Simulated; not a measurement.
# Ga16N15C, r2SCAN: a self-consistent calculation at fixed positions

Program: an electronic-structure code (development build), plane waves with its own PAW datasets. The cell is a slab in vacuum. It was generated, and needn't be a real material.

## Input

Lengths are in Å, energies in eV and positions fractional. Keys for the starting density, mixing and convergence are left out.

```yaml
crystal:
  lattice:
    - [13.05817964, 0.0, 0.0]
    - [-6.52908982, 11.3087153, 0.0]
    - [0.0, 0.0, 12.0]
  atoms:
    - { symbol: Ga, position: [0.0, 0.0, 0.5] }
    - { symbol: Ga, position: [0.0, 0.25, 0.5] }
    - { symbol: Ga, position: [0.0, 0.5, 0.5] }
    - { symbol: Ga, position: [0.0, 0.75, 0.5] }
    - { symbol: Ga, position: [0.25, 0.0, 0.5] }
    - { symbol: Ga, position: [0.25, 0.25, 0.5] }
    - { symbol: Ga, position: [0.25, 0.5, 0.5] }
    - { symbol: Ga, position: [0.25, 0.75, 0.5] }
    - { symbol: Ga, position: [0.5, 0.0, 0.5] }
    - { symbol: Ga, position: [0.5, 0.25, 0.5] }
    - { symbol: Ga, position: [0.5, 0.5, 0.5] }
    - { symbol: Ga, position: [0.5, 0.75, 0.5] }
    - { symbol: Ga, position: [0.75, 0.0, 0.5] }
    - { symbol: Ga, position: [0.75, 0.25, 0.5] }
    - { symbol: Ga, position: [0.75, 0.5, 0.5] }
    - { symbol: Ga, position: [0.75, 0.75, 0.5] }
    - { symbol: "N", position: [0.083333333, 0.166666667, 0.5] }
    - { symbol: "N", position: [0.083333333, 0.416666667, 0.5] }
    - { symbol: "N", position: [0.083333333, 0.666666667, 0.5] }
    - { symbol: "N", position: [0.083333333, 0.916666667, 0.5] }
    - { symbol: "N", position: [0.333333333, 0.166666667, 0.5] }
    - { symbol: "N", position: [0.333333333, 0.416666667, 0.5] }
    - { symbol: "N", position: [0.333333333, 0.666666667, 0.5] }
    - { symbol: "N", position: [0.333333333, 0.916666667, 0.5] }
    - { symbol: "N", position: [0.583333333, 0.166666667, 0.5] }
    - { symbol: "N", position: [0.583333333, 0.416666667, 0.5] }
    - { symbol: "N", position: [0.583333333, 0.666666667, 0.5] }
    - { symbol: "N", position: [0.583333333, 0.916666667, 0.5] }
    - { symbol: "N", position: [0.833333333, 0.166666667, 0.5] }
    - { symbol: "N", position: [0.833333333, 0.416666667, 0.5] }
    - { symbol: "N", position: [0.833333333, 0.666666667, 0.5] }
    - { symbol: C, position: [0.833333333, 0.916666667, 0.5], spin: 1.0 }
kpoints:
  mp_grid: { grid: [2, 2, 1], shift: [0.0, 0.0, 0.0] }
magnetization:
  spin_polarized: true
scf:
  occupations: { method: fermi_dirac }
hamiltonian:
  pseudopotentials: { kind: paw }
  xc: r2scan
basis:
  ecutwfc: 500
```

## Result

- Free energy: -66670.3596 eV per cell, -2083.4487 eV per atom (its zero depends on the PAW datasets)
- Energy extrapolated to zero smearing: -66670.3575 eV per cell
- Valence electrons: 287
- k-points at the start of the run: 2
- Spin: collinear

Electrons near each atom are the smooth valence density's integral over a sphere (radii in Å: Ga 1.40, N 1.02, C 1.06). The spheres may overlap, only waves up to 11 Å⁻¹ are summed, and the values aren't ionic charges. The spin moments are the program's own, from other spheres that don't overlap.

| Atom | Electrons | Spin moment, μB |
|---|---|---|
| Ga 1 | 12.77 | 0.00 |
| Ga 2 | 12.71 | 0.00 |
| Ga 3 | 12.71 | 0.00 |
| Ga 4 | 12.71 | 0.00 |
| Ga 5 | 12.71 | 0.00 |
| Ga 6 | 12.71 | 0.00 |
| Ga 7 | 12.71 | 0.00 |
| Ga 8 | 12.71 | 0.00 |
| Ga 9 | 12.71 | 0.00 |
| Ga 10 | 12.71 | 0.00 |
| Ga 11 | 12.71 | 0.00 |
| Ga 12 | 12.71 | 0.00 |
| Ga 13 | 12.77 | 0.00 |
| Ga 14 | 12.71 | 0.00 |
| Ga 15 | 12.71 | 0.00 |
| Ga 16 | 12.77 | 0.00 |
| N 17 | 4.96 | 0.02 |
| N 18 | 4.96 | 0.00 |
| N 19 | 4.96 | 0.00 |
| N 20 | 4.96 | 0.02 |
| N 21 | 4.96 | 0.00 |
| N 22 | 4.96 | 0.00 |
| N 23 | 4.96 | 0.00 |
| N 24 | 4.96 | 0.00 |
| N 25 | 4.96 | 0.00 |
| N 26 | 4.96 | 0.00 |
| N 27 | 4.96 | 0.02 |
| N 28 | 4.96 | 0.02 |
| N 29 | 4.96 | 0.02 |
| N 30 | 4.96 | 0.00 |
| N 31 | 4.96 | 0.02 |
| C 32 | 3.87 | 0.40 |

Long-wave Fourier components of the smooth valence density, as its integral over the cell times exp(-iG·r), in electrons:

| h k l | d, Å | Re | Im |
|---|---|---|---|
| 0 0 1 | 12.000 | -279 | 0.00 |
| 0 1 0 | 11.309 | -0.91 | -0.53 |
| 1 0 0 | 11.309 | -0.53 | -0.91 |
| 1 -1 0 | 11.309 | -0.91 | -0.53 |
| 0 1 1 | 8.230 | 0.89 | 0.52 |
| 0 1 -1 | 8.230 | 0.89 | 0.52 |
| 1 0 1 | 8.230 | 0.52 | 0.89 |
| 1 0 -1 | 8.230 | 0.52 | 0.89 |
| 1 -1 1 | 8.230 | 0.89 | 0.52 |
| 1 -1 -1 | 8.230 | 0.89 | 0.52 |
| 1 1 0 | 6.529 | 0.00 | -1.10 |
| 1 -2 0 | 6.529 | -1.10 | 0.00 |
| 2 -1 0 | 6.529 | 0.00 | -1.10 |
| 0 0 2 | 6.000 | 258 | 0.00 |

This state isn't known to be the ground state.
